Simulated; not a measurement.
# SmTaBa2O6, PBE +U: a self-consistent calculation at fixed positions

Program: an electronic-structure code (development build), plane waves with its own PAW datasets. The cell is a known structure type with other elements put in, at an estimated volume. It was generated, and needn't be a real material.

## Input

Lengths are in Å, energies in eV and positions fractional. Keys for the starting density, mixing and convergence are left out.

```yaml
crystal:
  lattice:
    - [0.0, 4.34917419, 4.34917419]
    - [4.34917419, 0.0, 4.34917419]
    - [4.34917419, 4.34917419, 0.0]
  atoms:
    - { symbol: Sm, position: [0.0, 0.0, 0.0], spin: 5.0 }
    - { symbol: Ta, position: [0.5, 0.5, 0.5] }
    - { symbol: Ba, position: [0.25, 0.25, 0.25] }
    - { symbol: Ba, position: [0.75, 0.75, 0.75] }
    - { symbol: O, position: [0.728779064, 0.271220936, 0.271220936] }
    - { symbol: O, position: [0.271220936, 0.728779064, 0.728779064] }
    - { symbol: O, position: [0.271220936, 0.728779064, 0.271220936] }
    - { symbol: O, position: [0.728779064, 0.271220936, 0.728779064] }
    - { symbol: O, position: [0.271220936, 0.271220936, 0.728779064] }
    - { symbol: O, position: [0.728779064, 0.728779064, 0.271220936] }
kpoints:
  mp_grid: { grid: [4, 4, 4], shift: [0.0, 0.0, 0.0] }
magnetization:
  spin_polarized: true
scf:
  occupations: { method: fermi_dirac }
hamiltonian:
  pseudopotentials: { kind: paw }
  xc: pbe
  hubbard:
    projectors: all-electron-ortho-atomic
    sites: [{ species: Sm, l: f, u_eff: 6.84 }]
basis:
  ecutwfc: 420
```

## Result

- Free energy: -33495.0016 eV per cell, -3349.5002 eV per atom (its zero depends on the PAW datasets)
- Energy extrapolated to zero smearing: -33495.0016 eV per cell
- Valence electrons: 85
- k-points at the start of the run: 36 (the crystal's symmetry wasn't imposed)
- Spin: collinear
- Total spin moment of the cell: about 5.0 μB

Electrons near each atom are the smooth valence density's integral over a sphere (radii in Å: Sm 1.40, Ta 1.40, Ba 1.40, O 0.95). The spheres may overlap, only waves up to 11 Å⁻¹ are summed, and the values aren't ionic charges. The spin moments are the program's own, from other spheres that don't overlap.

| Atom | Electrons | Spin moment, μB |
|---|---|---|
| Sm 1 | 13.67 | 4.89 |
| Ta 2 | 11.90 | 0.00 |
| Ba 3 | 7.32 | 0.00 |
| Ba 4 | 7.32 | 0.00 |
| O 5 | 5.70 | -0.01 |
| O 6 | 5.70 | -0.01 |
| O 7 | 5.70 | -0.01 |
| O 8 | 5.70 | -0.01 |
| O 9 | 5.70 | -0.01 |
| O 10 | 5.70 | -0.01 |

Eigenvalues of the Hubbard occupation matrices (spin up; spin down):

- Sm 1 4f: 0.03 0.03 1.00 1.00 1.00 1.00 1.00; 0.00 0.01 0.01 0.01 0.01 0.01 0.01

Long-wave Fourier components of the smooth valence density, as its integral over the cell times exp(-iG·r), in electrons:

| h k l | d, Å | Re | Im |
|---|---|---|---|
| 0 1 0 | 5.022 | -1.83 | 0.00 |
| 1 0 0 | 5.022 | -1.83 | 0.00 |
| 1 1 1 | 5.022 | -1.83 | 0.00 |
| 0 0 1 | 5.022 | -1.83 | 0.00 |
| 0 1 1 | 4.349 | 20.0 | 0.00 |
| 1 0 1 | 4.349 | 20.0 | 0.00 |
| 1 1 0 | 4.349 | 20.0 | 0.00 |
| 0 1 -1 | 3.075 | 13.9 | 0.00 |
| 1 0 -1 | 3.075 | 13.9 | 0.00 |
| 1 2 1 | 3.075 | 13.9 | 0.00 |
| 1 -1 0 | 3.075 | 13.9 | 0.00 |
| 2 1 1 | 3.075 | 13.9 | 0.00 |
| 1 1 2 | 3.075 | 13.9 | 0.00 |
| 0 2 1 | 2.623 | 3.08 | 0.00 |

This state isn't known to be the ground state. An open f shell has many self-consistent states, and a run often ends in a higher one.
